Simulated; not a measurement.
# MgS, PBE with spin-orbit coupling: a self-consistent calculation at fixed positions

Program: an electronic-structure code (development build), plane waves with its own PAW datasets. The cell matches entry 9008672 of the Crystallography Open Database, at 0.983 times its volume per atom.

## Input

Lengths are in Å, energies in eV and positions fractional. Keys for the starting density, mixing and convergence are left out.

```yaml
crystal:
  lattice:
    - [0.0, 2.58720503, 2.58720503]
    - [2.58720503, 0.0, 2.58720503]
    - [2.58720503, 2.58720503, 0.0]
  atoms:
    - { symbol: Mg, position: [0.0, 0.0, 0.0] }
    - { symbol: S, position: [0.5, 0.5, 0.5] }
kpoints:
  mp_grid: { grid: [6, 6, 6], shift: [0.0, 0.0, 0.0] }
magnetization:
  noncollinear: true
  spin_orbit: true
scf:
  occupations: { method: fermi_dirac }
hamiltonian:
  pseudopotentials: { kind: paw_fr }
  xc: pbe
basis:
  ecutwfc: 420
```

## Result

- Free energy: -2828.7838 eV per cell, -1414.3919 eV per atom (its zero depends on the PAW datasets)
- Energy extrapolated to zero smearing: -2828.7838 eV per cell
- Valence electrons: 16
- k-points at the start of the run: 16
- Spin: spinor wavefunctions, with every site's spin moment under 0.01 μB

Electrons near each atom are the smooth valence density's integral over a sphere (radii in Å: Mg 1.40, S 1.32). The spheres may overlap, only waves up to 11 Å⁻¹ are summed, and the values aren't ionic charges.

| Atom | Electrons |
|---|---|
| Mg 1 | 8.99 |
| S 2 | 5.50 |

Long-wave Fourier components of the smooth valence density, as its integral over the cell times exp(-iG·r), in electrons:

| h k l | d, Å | Re | Im |
|---|---|---|---|
| 0 1 0 | 2.987 | 4.36 | 0.00 |
| 1 0 0 | 2.987 | 4.36 | 0.00 |
| 1 1 1 | 2.987 | 4.36 | 0.00 |
| 0 0 1 | 2.987 | 4.36 | 0.00 |
| 0 1 1 | 2.587 | 8.58 | 0.00 |
| 1 0 1 | 2.587 | 8.58 | 0.00 |
| 1 1 0 | 2.587 | 8.58 | 0.00 |
| 1 -1 0 | 1.829 | 5.88 | 0.00 |
| 0 1 -1 | 1.829 | 5.88 | 0.00 |
| 1 0 -1 | 1.829 | 5.88 | 0.00 |
| 1 1 2 | 1.829 | 5.88 | 0.00 |
| 1 2 1 | 1.829 | 5.88 | 0.00 |
| 2 1 1 | 1.829 | 5.88 | 0.00 |
| 0 2 1 | 1.560 | 4.76 | 0.00 |

This state isn't known to be the ground state.
